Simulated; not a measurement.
# Si4Ir4, a composed functional: a self-consistent calculation at fixed positions

Program: an electronic-structure code (development build), plane waves with its own PAW datasets. The cell matches entry 1527672 of the Crystallography Open Database, at 1.007 times its volume per atom.

## Input

Lengths are in Å, energies in eV and positions fractional. Keys for the starting density, mixing and convergence are left out.

```yaml
crystal:
  lattice:
    - [5.571054, 0.0, 0.0]
    - [0.0, 3.218542, 0.0]
    - [0.0, 0.0, 6.287733]
  atoms:
    - { symbol: Si, position: [0.19, 0.25, 0.57] }
    - { symbol: Si, position: [0.31, 0.75, 0.07] }
    - { symbol: Si, position: [0.69, 0.25, 0.93] }
    - { symbol: Si, position: [0.81, 0.75, 0.43] }
    - { symbol: Ir, position: [0.005, 0.25, 0.2] }
    - { symbol: Ir, position: [0.495, 0.75, 0.7] }
    - { symbol: Ir, position: [0.505, 0.25, 0.3] }
    - { symbol: Ir, position: [0.995, 0.75, 0.8] }
kpoints:
  mp_grid: { grid: [2, 4, 2], shift: [0, 0, 0] }
magnetization:
  spin_polarized: false
scf:
  occupations: { method: fermi_dirac }
hamiltonian:
  pseudopotentials: { kind: paw }
  xc:
    exchange: hjs_pbesol
    correlation: pbesol
    exx: { coeff: 0.305, omega: 0.227 }
basis:
  ecutwfc: 420
```

## Result

The hybrid ran on the mesh above. Its free energy and density were then corrected to a 3×6×3 mesh, by adding the change that a PBEsol run showed between the two meshes.

- Free energy: -49891.2359 eV per cell, -6236.4045 eV per atom (its zero depends on the PAW datasets)
- Valence electrons: 84
- k-points at the start of the run: 12
- Spin: not polarised

Electrons near each atom are the smooth valence density's integral over a sphere (radii in Å: Si 1.40, Ir 1.40). The spheres may overlap, only waves up to 11 Å⁻¹ are summed, and the values aren't ionic charges.

| Atom | Electrons |
|---|---|
| Si 1 | 3.96 |
| Si 2 | 3.96 |
| Si 3 | 3.96 |
| Si 4 | 3.96 |
| Ir 5 | 16.37 |
| Ir 6 | 16.37 |
| Ir 7 | 16.37 |
| Ir 8 | 16.37 |

Long-wave Fourier components of the smooth valence density, as its integral over the cell times exp(-iG·r), in electrons:

| h k l | d, Å | Re | Im |
|---|---|---|---|
| 1 0 1 | 4.170 | 13.0 | 0.00 |
| 1 0 -1 | 4.170 | 13.0 | 0.00 |
| 0 0 2 | 3.144 | -30.9 | 0.00 |
| 0 1 1 | 2.865 | -34.6 | 0.00 |
| 0 1 -1 | 2.865 | 34.6 | 0.00 |
| 2 0 0 | 2.785 | 34.5 | 0.00 |
| 1 0 2 | 2.738 | -2.74 | 0.00 |
| 1 0 -2 | 2.738 | 2.74 | 0.00 |
| 1 1 1 | 2.548 | 1.53 | 0.00 |
| 1 1 -1 | 2.548 | 1.53 | 0.00 |
| 1 -1 1 | 2.548 | -1.53 | 0.00 |
| 1 -1 -1 | 2.548 | -1.53 | 0.00 |
| 2 0 1 | 2.547 | -1.31 | 0.00 |
| 2 0 -1 | 2.547 | 1.31 | 0.00 |

This state isn't known to be the ground state.
